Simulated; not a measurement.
# Cu2F4, r2SCAN: a self-consistent calculation at fixed positions

Program: an electronic-structure code (development build), plane waves with its own PAW datasets. The cell is a known structure type with other elements put in, at an estimated volume. It was generated, and needn't be a real material.

## Input

Lengths are in Å, energies in eV and positions fractional. Keys for the starting density, mixing and convergence are left out.

```yaml
crystal:
  lattice:
    - [4.79486884, 0.0, 0.0]
    - [0.0, 4.79486884, 0.0]
    - [0.0, 0.0, 3.25708301]
  atoms:
    - { symbol: Cu, position: [0.0, 0.0, 0.0] }
    - { symbol: Cu, position: [0.5, 0.5, 0.5] }
    - { symbol: F, position: [0.3053, 0.3053, 0.0] }
    - { symbol: F, position: [0.1947, 0.8053, 0.5] }
    - { symbol: F, position: [0.6947, 0.6947, 0.0] }
    - { symbol: F, position: [0.8053, 0.1947, 0.5] }
kpoints:
  mp_grid: { grid: [4, 4, 6], shift: [0.0, 0.0, 0.0] }
magnetization:
  spin_polarized: false
scf:
  occupations: { method: fermi_dirac }
  lower_state_search: "off"
hamiltonian:
  pseudopotentials: { kind: paw }
  xc: r2scan
basis:
  ecutwfc: 500
```

## Result

- Free energy: -16499.7402 eV per cell, -2749.9567 eV per atom (its zero depends on the PAW datasets)
- Energy extrapolated to zero smearing: -16499.6291 eV per cell
- Valence electrons: 66
- k-points at the start of the run: 24
- Spin: not polarised

Electrons near each atom are the smooth valence density's integral over a sphere (radii in Å: Cu 1.40, F 0.96). The spheres may overlap, only waves up to 11 Å⁻¹ are summed, and the values aren't ionic charges.

| Atom | Electrons |
|---|---|
| Cu 1 | 18.31 |
| Cu 2 | 18.31 |
| F 3 | 6.70 |
| F 4 | 6.70 |
| F 5 | 6.70 |
| F 6 | 6.70 |

Long-wave Fourier components of the smooth valence density, as its integral over the cell times exp(-iG·r), in electrons:

| h k l | d, Å | Re | Im |
|---|---|---|---|
| 1 1 0 | 3.390 | 32.8 | 0.00 |
| 1 -1 0 | 3.390 | 32.8 | 0.00 |
| 0 1 1 | 2.694 | 20.4 | 0.00 |
| 0 1 -1 | 2.694 | 20.4 | 0.00 |
| 1 0 1 | 2.694 | 20.4 | 0.00 |
| 1 0 -1 | 2.694 | 20.4 | 0.00 |
| 0 2 0 | 2.397 | 11.3 | 0.00 |
| 2 0 0 | 2.397 | 11.3 | 0.00 |
| 1 1 1 | 2.349 | -16.4 | 0.00 |
| 1 1 -1 | 2.349 | -16.4 | 0.00 |
| 1 -1 1 | 2.349 | 16.4 | 0.00 |
| 1 -1 -1 | 2.349 | 16.4 | 0.00 |
| 1 2 0 | 2.144 | 10.3 | 0.00 |
| 1 -2 0 | 2.144 | -10.3 | 0.00 |

This state isn't known to be the ground state.
